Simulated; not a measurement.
# S6Pb2TeMg, PBE: a self-consistent calculation at fixed positions

Program: an electronic-structure code (development build), plane waves with its own PAW datasets. The cell is a known structure type with other elements put in, then strained and with its atoms displaced. It was generated, and needn't be a real material.

## Input

Lengths are in Å, energies in eV and positions fractional. Keys for the starting density, mixing and convergence are left out.

```yaml
crystal:
  lattice:
    - [-0.009395, 4.465733, 4.461398]
    - [4.456594, -0.001434, 4.453437]
    - [4.45771, 4.458889, -0.00255]
  atoms:
    - { symbol: S, position: [0.714003, 0.258868, 0.277066], spin: 0.1 }
    - { symbol: S, position: [0.237545, 0.749577, 0.254222], spin: 0.1 }
    - { symbol: S, position: [0.272892, 0.743643, 0.717149], spin: 0.1 }
    - { symbol: S, position: [0.731723, 0.286784, 0.733293], spin: 0.1 }
    - { symbol: S, position: [0.234487, 0.29183, 0.727756], spin: 0.1 }
    - { symbol: S, position: [0.727729, 0.762054, 0.240793], spin: 0.1 }
    - { symbol: Pb, position: [0.2337, 0.254287, 0.259532], spin: 0.1 }
    - { symbol: Pb, position: [0.754955, 0.784929, 0.736725], spin: 0.1 }
    - { symbol: Te, position: [0.47364, 0.54982, 0.496275], spin: 0.1 }
    - { symbol: Mg, position: [0.003788, 0.014606, 0.983539], spin: 0.1 }
kpoints:
  mp_grid: { grid: [4, 4, 4], shift: [0.0, 0.5, 0.5] }
magnetization:
  spin_polarized: true
scf:
  occupations: { method: fermi_dirac, width: 0.0866 }
hamiltonian:
  pseudopotentials: { kind: paw }
  xc: pbe
basis:
  ecutwfc: 420
total_charge: 1.0
```

## Result

- Free energy: -38131.6395 eV per cell, -3813.1639 eV per atom (its zero depends on the PAW datasets)
- Energy extrapolated to zero smearing: -38131.5962 eV per cell
- Valence electrons: 89
- k-points at the start of the run: 32
- Spin: collinear, with every site's spin moment under 0.01 μB

Electrons near each atom are the smooth valence density's integral over a sphere (radii in Å: S 1.32, Pb 1.40, Te 1.40, Mg 1.40). The spheres may overlap, only waves up to 11 Å⁻¹ are summed, and the values aren't ionic charges.

| Atom | Electrons |
|---|---|
| S 1 | 5.48 |
| S 2 | 5.67 |
| S 3 | 6.25 |
| S 4 | 5.57 |
| S 5 | 5.59 |
| S 6 | 5.72 |
| Pb 7 | 11.74 |
| Pb 8 | 11.76 |
| Te 9 | 15.90 |
| Mg 10 | 9.65 |

Long-wave Fourier components of the smooth valence density, as its integral over the cell times exp(-iG·r), in electrons:

| h k l | d, Å | Re | Im |
|---|---|---|---|
| 1 0 0 | 5.161 | -4.68 | -2.34 |
| 0 0 1 | 5.150 | -8.52 | 0.47 |
| 0 1 0 | 5.148 | -3.94 | 3.11 |
| 1 1 1 | 5.146 | -6.97 | 1.52 |
| 1 0 1 | 4.463 | 8.01 | 3.12 |
| 0 1 1 | 4.462 | 8.16 | -2.45 |
| 1 1 0 | 4.459 | 8.43 | -0.46 |
| 1 -1 0 | 3.158 | 25.4 | 7.60 |
| 1 0 -1 | 3.158 | 26.7 | 0.95 |
| 2 1 1 | 3.156 | 26.5 | -1.63 |
| 1 1 2 | 3.152 | 26.6 | -1.28 |
| 0 1 -1 | 3.152 | 25.9 | -4.45 |
| 1 2 1 | 3.150 | 25.1 | -8.02 |
| 1 -1 -1 | 2.694 | 0.32 | -3.97 |

This state isn't known to be the ground state.
